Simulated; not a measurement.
# Br4S3, r2SCAN: a self-consistent calculation at fixed positions

Program: an electronic-structure code (development build), plane waves with its own PAW datasets. The cell is a crystal's, with a point defect. It was generated, and needn't be a real material.

## Input

Lengths are in Å, energies in eV and positions fractional. Keys for the starting density, mixing and convergence are left out.

```yaml
crystal:
  lattice:
    - [-13.879144, 0.006643, -0.013405]
    - [0.004277, -3.471072, 2.686906]
    - [0.000935, 3.475898, 2.693151]
  atoms:
    - { symbol: Br, position: [0.831333, 0.958351, 0.054952] }
    - { symbol: Br, position: [0.163078, 0.076968, 0.945449] }
    - { symbol: Br, position: [0.662966, 0.449671, 0.569539] }
    - { symbol: Br, position: [0.336576, 0.522678, 0.427238] }
    - { symbol: S, position: [0.958153, 0.221664, 0.430999] }
    - { symbol: S, position: [0.547744, 0.675199, 0.885829] }
    - { symbol: S, position: [0.463713, 0.890216, 0.690597] }
kpoints:
  mp_grid: { grid: [2, 4, 4], shift: [0.5, 0.0, 0.0] }
magnetization:
  spin_polarized: false
scf:
  occupations: { method: fermi_dirac }
  lower_state_search: "off"
hamiltonian:
  pseudopotentials: { kind: paw }
  xc: r2scan
basis:
  ecutwfc: 500
```

## Result

- Free energy: -13885.9490 eV per cell, -1983.7070 eV per atom (its zero depends on the PAW datasets)
- Energy extrapolated to zero smearing: -13885.8175 eV per cell
- Valence electrons: 46
- k-points at the start of the run: 16
- Spin: not polarised

Electrons near each atom are the smooth valence density's integral over a sphere (radii in Å: Br 1.40, S 1.32). The spheres may overlap, only waves up to 11 Å⁻¹ are summed, and the values aren't ionic charges.

| Atom | Electrons |
|---|---|
| Br 1 | 5.84 |
| Br 2 | 5.76 |
| Br 3 | 6.11 |
| Br 4 | 5.90 |
| S 5 | 4.74 |
| S 6 | 5.69 |
| S 7 | 5.52 |

Long-wave Fourier components of the smooth valence density, as its integral over the cell times exp(-iG·r), in electrons:

| h k l | d, Å | Re | Im |
|---|---|---|---|
| 1 0 0 | 13.879 | -5.66 | 1.91 |
| 2 0 0 | 6.940 | 1.78 | 1.65 |
| 3 0 0 | 4.626 | -2.90 | 3.07 |
| 0 0 1 | 4.257 | -1.58 | 4.33 |
| 0 1 0 | 4.250 | 1.48 | 0.52 |
| 1 0 -1 | 4.071 | 3.67 | 7.22 |
| 1 0 1 | 4.069 | 3.25 | -6.82 |
| 1 -1 0 | 4.066 | 8.14 | 8.45 |
| 1 1 0 | 4.061 | 7.21 | -9.33 |
| 2 0 -1 | 3.630 | -7.51 | -6.81 |
| 2 -1 0 | 3.628 | 3.09 | -0.05 |
| 2 0 1 | 3.627 | 3.68 | -0.05 |
| 2 1 0 | 3.621 | 0.05 | 4.21 |
| 0 1 -1 | 3.474 | 13.1 | 2.73 |

This state isn't known to be the ground state.
